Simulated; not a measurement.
# Fe2O6La2, r2SCAN: a self-consistent calculation at fixed positions

Program: an electronic-structure code (development build), plane waves with its own PAW datasets. The cell matches entry 1542144 of the Crystallography Open Database, at 1.006 times its volume per atom.

## Input

Lengths are in Å, energies in eV and positions fractional. Keys for the starting density, mixing and convergence are left out.

```yaml
crystal:
  lattice:
    - [3.89715271, 3.89715271, 0.0]
    - [3.89715271, -3.89715271, 0.0]
    - [0.0, 0.0, 3.89715271]
  atoms:
    - { symbol: Fe, position: [0.0, 0.5, 0.5], spin: 4.0 }
    - { symbol: Fe, position: [0.5, 0.0, 0.5], spin: -4.0 }
    - { symbol: O, position: [0.0, 0.5, 0.0] }
    - { symbol: O, position: [0.5, 0.0, 0.0] }
    - { symbol: O, position: [0.25, 0.75, 0.5] }
    - { symbol: O, position: [0.75, 0.25, 0.5] }
    - { symbol: O, position: [0.25, 0.25, 0.5] }
    - { symbol: O, position: [0.75, 0.75, 0.5] }
    - { symbol: La, position: [0.0, 0.0, 0.0] }
    - { symbol: La, position: [0.5, 0.5, 0.0] }
kpoints:
  mp_grid: { grid: [3, 3, 5], shift: [0.5, 0.5, 0.5] }
magnetization:
  spin_polarized: true
scf:
  occupations: { method: fermi_dirac, width: 0.0281 }
hamiltonian:
  pseudopotentials: { kind: paw }
  xc: r2scan
basis:
  ecutwfc: 500
```

## Result

- Free energy: -24924.0205 eV per cell, -2492.4020 eV per atom (its zero depends on the PAW datasets)
- Energy extrapolated to zero smearing: -24924.0205 eV per cell
- Valence electrons: 90
- k-points at the start of the run: 9
- Spin: collinear
- Total spin moment of the cell: about 0.0 μB

Electrons near each atom are the smooth valence density's integral over a sphere (radii in Å: Fe 1.40, O 0.95, La 1.40). The spheres may overlap, only waves up to 11 Å⁻¹ are summed, and the values aren't ionic charges. The spin moments are the program's own, from other spheres that don't overlap.

| Atom | Electrons | Spin moment, μB |
|---|---|---|
| Fe 1 | 16.45 | 3.78 |
| Fe 2 | 16.45 | -3.78 |
| O 3 | 5.77 | 0.20 |
| O 4 | 5.77 | -0.20 |
| O 5 | 5.76 | 0.00 |
| O 6 | 5.76 | 0.00 |
| O 7 | 5.76 | 0.00 |
| O 8 | 5.76 | 0.00 |
| La 9 | 8.05 | 0.00 |
| La 10 | 8.05 | 0.00 |

Long-wave Fourier components of the smooth valence density, as the integral over the cell of the density times exp(-iG·r), in electrons:

| h k l | d, Å | Re | Im |
|---|---|---|---|
| 0 0 1 | 3.897 | -24.2 | 0.00 |
| 1 1 0 | 3.897 | -24.2 | 0.00 |
| 1 -1 0 | 3.897 | -24.2 | 0.00 |
| 0 2 0 | 2.756 | 19.6 | 0.00 |
| 1 1 1 | 2.756 | 19.6 | 0.00 |
| 1 1 -1 | 2.756 | 19.6 | 0.00 |
| 1 -1 1 | 2.756 | 19.6 | 0.00 |
| 1 -1 -1 | 2.756 | 19.6 | 0.00 |
| 2 0 0 | 2.756 | 19.6 | 0.00 |
| 0 2 1 | 2.250 | 7.02 | 0.00 |
| 0 2 -1 | 2.250 | 7.02 | 0.00 |
| 2 0 1 | 2.250 | 7.02 | 0.00 |
| 2 0 -1 | 2.250 | 7.02 | 0.00 |
| 0 0 2 | 1.949 | 36.5 | 0.00 |

This state isn't known to be the ground state.
